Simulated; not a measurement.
# O4Cs2Nd2, PBE: a self-consistent calculation at fixed positions

Program: an electronic-structure code (development build), plane waves with its own PAW datasets. The cell is strained, with displaced atoms. It was generated, and needn't be a real material.

## Input

Lengths are in Å, energies in eV and positions fractional. Keys for the starting density, mixing and convergence are left out.

```yaml
crystal:
  lattice:
    - [3.722503, -0.021435, -0.053359]
    - [-1.879815, 3.224212, -0.013694]
    - [-0.199369, -0.174186, 13.915996]
  atoms:
    - { symbol: O, position: [0.319967, 0.660744, 0.422773] }
    - { symbol: O, position: [0.652228, 0.314607, 0.930849] }
    - { symbol: O, position: [0.284235, 0.656771, 0.084759] }
    - { symbol: O, position: [0.686464, 0.339222, 0.573636] }
    - { symbol: Cs, position: [0.67369, 0.331172, 0.259159] }
    - { symbol: Cs, position: [0.288445, 0.582562, 0.741625] }
    - { symbol: Nd, position: [0.996794, 0.996858, 0.504537] }
    - { symbol: Nd, position: [0.94766, 0.955944, 0.003748] }
kpoints:
  mp_grid: { grid: [6, 6, 2], shift: [0.0, 0.0, 0.5] }
magnetization:
  spin_polarized: false
scf:
  occupations: { method: fermi_dirac }
  lower_state_search: "off"
hamiltonian:
  pseudopotentials: { kind: paw }
  xc: pbe
basis:
  ecutwfc: 420
```

## Result

- Free energy: -28279.8728 eV per cell, -3534.9841 eV per atom (its zero depends on the PAW datasets)
- Energy extrapolated to zero smearing: -28279.2872 eV per cell
- Valence electrons: 70
- k-points at the start of the run: 36
- Spin: not polarised

Electrons near each atom are the smooth valence density's integral over a sphere (radii in Å: O 0.95, Cs 1.40, Nd 1.40). The spheres may overlap, only waves up to 11 Å⁻¹ are summed, and the values aren't ionic charges.

| Atom | Electrons |
|---|---|
| O 1 | 5.60 |
| O 2 | 5.61 |
| O 3 | 5.59 |
| O 4 | 5.64 |
| Cs 5 | 6.72 |
| Cs 6 | 6.73 |
| Nd 7 | 11.62 |
| Nd 8 | 11.60 |

Long-wave Fourier components of the smooth valence density, as its integral over the cell times exp(-iG·r), in electrons:

| h k l | d, Å | Re | Im |
|---|---|---|---|
| 0 0 1 | 13.908 | -0.99 | -0.58 |
| 0 0 2 | 6.954 | 23.0 | -1.65 |
| 0 0 3 | 4.636 | 1.45 | -0.14 |
| 0 0 4 | 3.477 | 16.2 | -1.14 |
| 1 -1 0 | 3.237 | 0.22 | 0.26 |
| 0 1 0 | 3.213 | -0.33 | 0.38 |
| 1 0 0 | 3.203 | 3.70 | 1.46 |
| 1 -1 -1 | 3.162 | -1.39 | -2.01 |
| 0 1 -1 | 3.148 | -2.58 | 1.92 |
| 1 0 -1 | 3.147 | 1.64 | 1.24 |
| 1 -1 1 | 3.144 | 0.89 | 1.13 |
| 0 1 1 | 3.113 | 3.60 | 0.75 |
| 1 0 1 | 3.096 | -2.08 | 1.74 |
| 1 0 -2 | 2.952 | 10.8 | 4.97 |

This state isn't known to be the ground state.
